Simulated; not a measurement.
# PLiS4, PBE: a self-consistent calculation at fixed positions

Program: an electronic-structure code (development build), plane waves with its own PAW datasets. The cell is a crystal's, with a point defect. It was generated, and needn't be a real material.

## Input

Lengths are in Å, energies in eV and positions fractional. Keys for the starting density, mixing and convergence are left out.

```yaml
crystal:
  lattice:
    - [0.022603, 5.893545, 0.000647]
    - [5.650335, 0.022603, -0.005366]
    - [2.840637, 2.957572, -4.510756]
  atoms:
    - { symbol: P, position: [0.771517, 0.242335, 0.470651] }
    - { symbol: Li, position: [0.456203, 0.493174, 0.034489] }
    - { symbol: S, position: [0.326965, 0.935951, 0.821139] }
    - { symbol: S, position: [0.062529, 0.163597, 0.267549] }
    - { symbol: S, position: [0.855457, 0.339349, 0.715285] }
    - { symbol: S, position: [0.618214, 0.569181, 0.289829] }
kpoints:
  mp_grid: { grid: [4, 4, 4], shift: [0.0, 0.0, 0.0] }
magnetization:
  spin_polarized: false
scf:
  occupations: { method: fermi_dirac }
  lower_state_search: "off"
hamiltonian:
  pseudopotentials: { kind: paw }
  xc: pbe
basis:
  ecutwfc: 420
```

## Result

- Free energy: -4568.0315 eV per cell, -761.3386 eV per atom (its zero depends on the PAW datasets)
- Energy extrapolated to zero smearing: -4567.9087 eV per cell
- Valence electrons: 32
- k-points at the start of the run: 36
- Spin: not polarised

Electrons near each atom are the smooth valence density's integral over a sphere (radii in Å: P 1.39, Li 1.40, S 1.32). The spheres may overlap, only waves up to 11 Å⁻¹ are summed, and the values aren't ionic charges.

| Atom | Electrons |
|---|---|
| P 1 | 5.73 |
| Li 2 | 2.83 |
| S 3 | 5.02 |
| S 4 | 5.73 |
| S 5 | 5.25 |
| S 6 | 5.22 |

Long-wave Fourier components of the smooth valence density, as its integral over the cell times exp(-iG·r), in electrons:

| h k l | d, Å | Re | Im |
|---|---|---|---|
| 1 0 0 | 4.934 | -0.24 | 3.46 |
| 1 0 1 | 4.933 | -1.91 | -6.46 |
| 0 1 1 | 4.792 | 0.11 | 7.90 |
| 0 1 0 | 4.784 | -2.14 | -7.12 |
| 0 0 1 | 4.508 | -1.44 | -1.37 |
| 1 1 1 | 4.095 | -1.67 | -0.59 |
| 1 -1 0 | 4.063 | -0.57 | 0.15 |
| 1 1 2 | 3.033 | 4.17 | 8.73 |
| 1 1 0 | 3.029 | 5.57 | -9.73 |
| 1 -1 -1 | 3.020 | -0.03 | 8.33 |
| 1 -1 1 | 3.016 | 4.38 | -9.54 |
| 2 0 1 | 2.947 | -5.81 | -2.29 |
| 0 2 1 | 2.825 | -3.31 | 1.12 |
| 1 0 -1 | 2.678 | -3.23 | -3.18 |

This state isn't known to be the ground state.
